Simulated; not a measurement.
# Co3S2Sn2, PBE: a self-consistent calculation at fixed positions

Program: an electronic-structure code (development build), plane waves with its own PAW datasets. The cell is disordered. It was generated, and needn't be a real material.

## Input

Lengths are in Å, energies in eV and positions fractional. Keys for the starting density, mixing and convergence are left out.

```yaml
crystal:
  lattice:
    - [4.472214, -0.59273, -0.371017]
    - [0.981623, 5.044189, -0.502344]
    - [-0.213394, -0.509265, 5.196595]
  atoms:
    - { symbol: Co, position: [0.08294, 0.310439, 0.971054] }
    - { symbol: Co, position: [0.128603, 0.408808, 0.505497] }
    - { symbol: Co, position: [0.583559, 0.163003, 0.711595] }
    - { symbol: S, position: [0.208142, 0.854548, 0.755135] }
    - { symbol: S, position: [0.322229, 0.746733, 0.287046] }
    - { symbol: Sn, position: [0.77988, 0.776834, 0.042867] }
    - { symbol: Sn, position: [0.610322, 0.295844, 0.240632] }
kpoints:
  mp_grid: { grid: [4, 4, 4], shift: [0.5, 0.5, 0.0] }
magnetization:
  spin_polarized: false
scf:
  occupations: { method: fermi_dirac }
  lower_state_search: "off"
hamiltonian:
  pseudopotentials: { kind: paw }
  xc: pbe
basis:
  ecutwfc: 420
```

## Result

- Free energy: -29227.1722 eV per cell, -4175.3103 eV per atom (its zero depends on the PAW datasets)
- Energy extrapolated to zero smearing: -29226.9940 eV per cell
- Valence electrons: 91
- k-points at the start of the run: 32
- Spin: not polarised

Electrons near each atom are the smooth valence density's integral over a sphere (radii in Å: Co 1.39, S 1.32, Sn 1.40). The spheres may overlap, only waves up to 11 Å⁻¹ are summed, and the values aren't ionic charges.

| Atom | Electrons |
|---|---|
| Co 1 | 16.61 |
| Co 2 | 16.51 |
| Co 3 | 16.43 |
| S 4 | 5.31 |
| S 5 | 5.37 |
| Sn 6 | 12.31 |
| Sn 7 | 12.49 |

Long-wave Fourier components of the smooth valence density, as its integral over the cell times exp(-iG·r), in electrons:

| h k l | d, Å | Re | Im |
|---|---|---|---|
| 0 0 1 | 5.096 | 6.74 | 3.92 |
| 0 1 0 | 5.054 | -9.17 | -27.0 |
| 1 0 0 | 4.495 | 3.26 | -1.03 |
| 0 1 -1 | 3.997 | -1.62 | -4.73 |
| 1 0 -1 | 3.547 | 3.07 | 11.3 |
| 1 1 0 | 3.440 | -19.0 | 13.8 |
| 0 1 1 | 3.284 | 13.7 | 14.3 |
| 1 -1 0 | 3.282 | -11.3 | 10.4 |
| 1 0 1 | 3.218 | 9.42 | 9.95 |
| 1 1 -1 | 3.172 | 0.72 | -3.28 |
| 1 -1 1 | 2.831 | 13.0 | -8.10 |
| 1 -1 -1 | 2.693 | 14.7 | 8.85 |
| 1 1 1 | 2.612 | -9.61 | -16.1 |
| 0 0 2 | 2.548 | 7.61 | -5.44 |

This state isn't known to be the ground state.
